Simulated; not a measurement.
# Dy2O2Br2, a composed functional: a self-consistent calculation at fixed positions

Program: an electronic-structure code (development build), plane waves with its own PAW datasets. The cell is a known structure type with other elements put in, at an estimated volume. It was generated, and needn't be a real material.

## Input

Lengths are in Å, energies in eV and positions fractional. Keys for the starting density, mixing and convergence are left out.

```yaml
crystal:
  lattice:
    - [3.945928, 0.0, 0.0]
    - [0.0, 3.945928, 0.0]
    - [0.0, 0.0, 7.244437]
  atoms:
    - { symbol: Dy, position: [0.25, 0.25, 0.15763], spin: 5.0 }
    - { symbol: Dy, position: [0.75, 0.75, 0.84237], spin: -5.0 }
    - { symbol: O, position: [0.75, 0.25, 0.0] }
    - { symbol: O, position: [0.25, 0.75, 0.0] }
    - { symbol: Br, position: [0.25, 0.25, 0.64087] }
    - { symbol: Br, position: [0.75, 0.75, 0.35913] }
kpoints:
  mp_grid: { grid: [5, 5, 3], shift: [0, 0, 0] }
magnetization:
  spin_polarized: true
scf:
  occupations: { method: methfessel_paxton, width: 0.1805 }
hamiltonian:
  pseudopotentials: { kind: paw }
  xc: { exchange: pbesol, correlation: pbesol, exx: { coeff: 0.179 } }
basis:
  ecutwfc: 420
```

## Result

- Free energy: -27666.6709 eV per cell, -4611.1118 eV per atom (its zero depends on the PAW datasets)
- Energy extrapolated to zero smearing: -27666.6709 eV per cell
- Valence electrons: 66
- k-points at the start of the run: 12
- Spin: collinear
- Total spin moment of the cell: about 0.0 μB

Electrons near each atom are the smooth valence density's integral over a sphere (radii in Å: Dy 1.40, O 0.95, Br 1.40). The spheres may overlap, only waves up to 11 Å⁻¹ are summed, and the values aren't ionic charges. The spin moments are the program's own, from other spheres that don't overlap.

| Atom | Electrons | Spin moment, μB |
|---|---|---|
| Dy 1 | 17.74 | 4.92 |
| Dy 2 | 17.74 | -4.92 |
| O 3 | 5.75 | 0.00 |
| O 4 | 5.75 | 0.00 |
| Br 5 | 6.15 | 0.00 |
| Br 6 | 6.15 | 0.00 |

Long-wave Fourier components of the smooth valence density, as its integral over the cell times exp(-iG·r), in electrons:

| h k l | d, Å | Re | Im |
|---|---|---|---|
| 0 0 1 | 7.244 | 23.7 | 0.00 |
| 0 0 2 | 3.622 | -2.56 | 0.00 |
| 0 1 1 | 3.465 | -17.2 | 0.00 |
| 0 1 -1 | 3.465 | 17.2 | 0.00 |
| 1 0 1 | 3.465 | -17.2 | 0.00 |
| 1 0 -1 | 3.465 | 17.2 | 0.00 |
| 1 1 0 | 2.790 | -19.9 | 0.00 |
| 1 -1 0 | 2.790 | 19.9 | 0.00 |
| 0 1 2 | 2.668 | -25.4 | 0.00 |
| 0 1 -2 | 2.668 | 25.4 | 0.00 |
| 1 0 2 | 2.668 | -25.4 | 0.00 |
| 1 0 -2 | 2.668 | 25.4 | 0.00 |
| 1 1 1 | 2.604 | -1.40 | 0.00 |
| 1 1 -1 | 2.604 | -1.40 | 0.00 |

This state isn't known to be the ground state. An open f shell has many self-consistent states, and a run often ends in a higher one.
